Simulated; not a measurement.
# Te12Ga12, r2SCAN: a self-consistent calculation at fixed positions

Program: an electronic-structure code (development build), plane waves with its own PAW datasets. The cell is strained, with displaced atoms. It was generated, and needn't be a real material.

## Input

Lengths are in Å, energies in eV and positions fractional. Keys for the starting density, mixing and convergence are left out.

```yaml
crystal:
  lattice:
    - [0.127054, 7.984919, -0.034193]
    - [8.417277, -1.860637, 0.051404]
    - [-2.582014, 0.001832, -9.90331]
  atoms:
    - { symbol: Te, position: [0.23373, 0.917491, 0.171311] }
    - { symbol: Te, position: [0.728596, 0.918456, 0.171458] }
    - { symbol: Te, position: [0.267212, 0.081583, 0.834366] }
    - { symbol: Te, position: [0.766789, 0.08418, 0.82669] }
    - { symbol: Te, position: [0.074587, 0.30845, 0.560223] }
    - { symbol: Te, position: [0.58381, 0.321954, 0.55496] }
    - { symbol: Te, position: [0.419251, 0.68608, 0.438838] }
    - { symbol: Te, position: [0.921778, 0.689996, 0.450303] }
    - { symbol: Ga, position: [0.37764, 0.512227, 0.203932] }
    - { symbol: Ga, position: [0.882139, 0.528337, 0.202086] }
    - { symbol: Ga, position: [0.112759, 0.479305, 0.800265] }
    - { symbol: Ga, position: [0.615044, 0.477654, 0.797484] }
    - { symbol: Ga, position: [0.219467, 0.875029, 0.42118] }
    - { symbol: Ga, position: [0.719832, 0.871402, 0.418654] }
    - { symbol: Ga, position: [0.278536, 0.122159, 0.579378] }
    - { symbol: Ga, position: [0.778026, 0.126471, 0.579286] }
    - { symbol: Te, position: [0.074724, 0.316898, 0.171578] }
    - { symbol: Te, position: [0.578762, 0.324326, 0.182127] }
    - { symbol: Te, position: [0.419134, 0.686857, 0.827718] }
    - { symbol: Te, position: [0.92676, 0.684545, 0.820814] }
    - { symbol: Ga, position: [0.425151, 0.719709, 0.083397] }
    - { symbol: Ga, position: [0.933681, 0.725984, 0.085461] }
    - { symbol: Ga, position: [0.074161, 0.274731, 0.924843] }
    - { symbol: Ga, position: [0.565494, 0.270268, 0.915253] }
kpoints:
  mp_grid: { grid: [3, 3, 2], shift: [0.0, 0.5, 0.0] }
magnetization:
  spin_polarized: false
scf:
  occupations: { method: cold, width: 0.0132 }
  lower_state_search: "off"
hamiltonian:
  pseudopotentials: { kind: paw }
  xc: r2scan
basis:
  ecutwfc: 500
```

## Result

- Free energy: -129429.5109 eV per cell, -5392.8963 eV per atom (its zero depends on the PAW datasets)
- Energy extrapolated to zero smearing: -129429.5109 eV per cell
- Valence electrons: 348
- k-points at the start of the run: 10
- Spin: not polarised

Electrons near each atom are the smooth valence density's integral over a sphere (radii in Å: Te 1.40, Ga 1.40). The spheres may overlap, only waves up to 11 Å⁻¹ are summed, and the values aren't ionic charges.

| Atom | Electrons |
|---|---|
| Te 1 | 14.25 |
| Te 2 | 14.22 |
| Te 3 | 14.24 |
| Te 4 | 14.24 |
| Te 5 | 14.30 |
| Te 6 | 14.26 |
| Te 7 | 14.30 |
| Te 8 | 14.27 |
| Ga 9 | 12.33 |
| Ga 10 | 12.24 |
| Ga 11 | 12.26 |
| Ga 12 | 12.21 |
| Ga 13 | 12.21 |
| Ga 14 | 12.17 |
| Ga 15 | 12.13 |
| Ga 16 | 12.18 |
| Te 17 | 14.29 |
| Te 18 | 14.25 |
| Te 19 | 14.24 |
| Te 20 | 14.22 |
| Ga 21 | 12.22 |
| Ga 22 | 12.21 |
| Ga 23 | 12.28 |
| Ga 24 | 12.21 |

Long-wave Fourier components of the smooth valence density, as the integral over the cell of the density times exp(-iG·r), in electrons:

| h k l | d, Å | Re | Im |
|---|---|---|---|
| 0 0 1 | 9.890 | 13.7 | -0.66 |
| 0 1 0 | 8.162 | -17.5 | 0.57 |
| 1 0 0 | 7.813 | 0.82 | -1.08 |
| 0 1 -1 | 7.281 | -58.3 | -1.85 |
| 1 -1 0 | 6.337 | -0.28 | -1.17 |
| 1 0 -1 | 6.295 | 0.66 | -4.62 |
| 1 0 1 | 5.979 | -0.41 | -1.88 |
| 1 -1 1 | 5.762 | 0.14 | -0.01 |
| 0 1 1 | 5.624 | 24.5 | 0.14 |
| 1 1 0 | 5.138 | 1.44 | 0.07 |
| 1 -1 -1 | 4.992 | -1.33 | 3.46 |
| 1 1 -1 | 4.978 | -2.25 | 0.79 |
| 0 0 2 | 4.945 | -9.63 | -0.11 |
| 0 1 -2 | 4.814 | 54.6 | -2.03 |

This state isn't known to be the ground state.
